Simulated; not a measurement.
# RbO2Lu, a composed functional: a self-consistent calculation at fixed positions

Program: an electronic-structure code (development build), plane waves with its own PAW datasets. The cell is a known structure type with other elements put in, at an estimated volume. It was generated, and needn't be a real material.

## Input

Lengths are in Å, energies in eV and positions fractional. Keys for the starting density, mixing and convergence are left out.

```yaml
crystal:
  lattice:
    - [1.717359, 2.974547, 0.0]
    - [-1.717359, 2.974547, 0.0]
    - [0.0, -1.983031, 6.45982]
  atoms:
    - { symbol: Rb, position: [0.0, 0.0, 0.0] }
    - { symbol: O, position: [0.223, 0.223, 0.669] }
    - { symbol: O, position: [0.777, 0.777, 0.331] }
    - { symbol: Lu, position: [0.5, 0.5, 0.5] }
kpoints:
  mp_grid: { grid: [6, 6, 3], shift: [0.0, 0.0, 0.5] }
magnetization:
  spin_polarized: false
scf:
  occupations: { method: fermi_dirac }
  lower_state_search: "off"
hamiltonian:
  pseudopotentials: { kind: paw }
  xc:
    exchange: { pbe: { weight: 1.0, kappa: 0.464, mu: 0.1686 } }
    correlation: lda
basis:
  ecutwfc: 420
```

## Result

- Free energy: -19154.6166 eV per cell, -4788.6541 eV per atom (its zero depends on the PAW datasets)
- Energy extrapolated to zero smearing: -19154.6166 eV per cell
- Valence electrons: 46
- k-points at the start of the run: 34
- Spin: not polarised

Electrons near each atom are the smooth valence density's integral over a sphere (radii in Å: Rb 1.40, O 0.95, Lu 1.40). The spheres may overlap, only waves up to 11 Å⁻¹ are summed, and the values aren't ionic charges.

| Atom | Electrons |
|---|---|
| Rb 1 | 7.53 |
| O 2 | 5.71 |
| O 3 | 5.71 |
| Lu 4 | 23.09 |

Long-wave Fourier components of the smooth valence density, as its integral over the cell times exp(-iG·r), in electrons:

| h k l | d, Å | Re | Im |
|---|---|---|---|
| 0 0 1 | 6.460 | -20.9 | 0.00 |
| 0 0 2 | 3.230 | 17.4 | 0.00 |
| 0 1 0 | 2.940 | -11.4 | 0.00 |
| 1 0 0 | 2.940 | -11.4 | 0.00 |
| 1 1 -1 | 2.940 | -11.4 | 0.00 |
| 0 1 -1 | 2.844 | 12.2 | 0.00 |
| 1 0 -1 | 2.844 | 12.2 | 0.00 |
| 1 1 0 | 2.844 | 12.2 | 0.00 |
| 0 1 1 | 2.535 | 25.1 | 0.00 |
| 1 0 1 | 2.535 | 25.1 | 0.00 |
| 1 1 -2 | 2.535 | 25.1 | 0.00 |
| 0 1 -2 | 2.360 | -6.26 | 0.00 |
| 1 0 -2 | 2.360 | -6.26 | 0.00 |
| 1 1 1 | 2.360 | -6.26 | 0.00 |

This state isn't known to be the ground state.
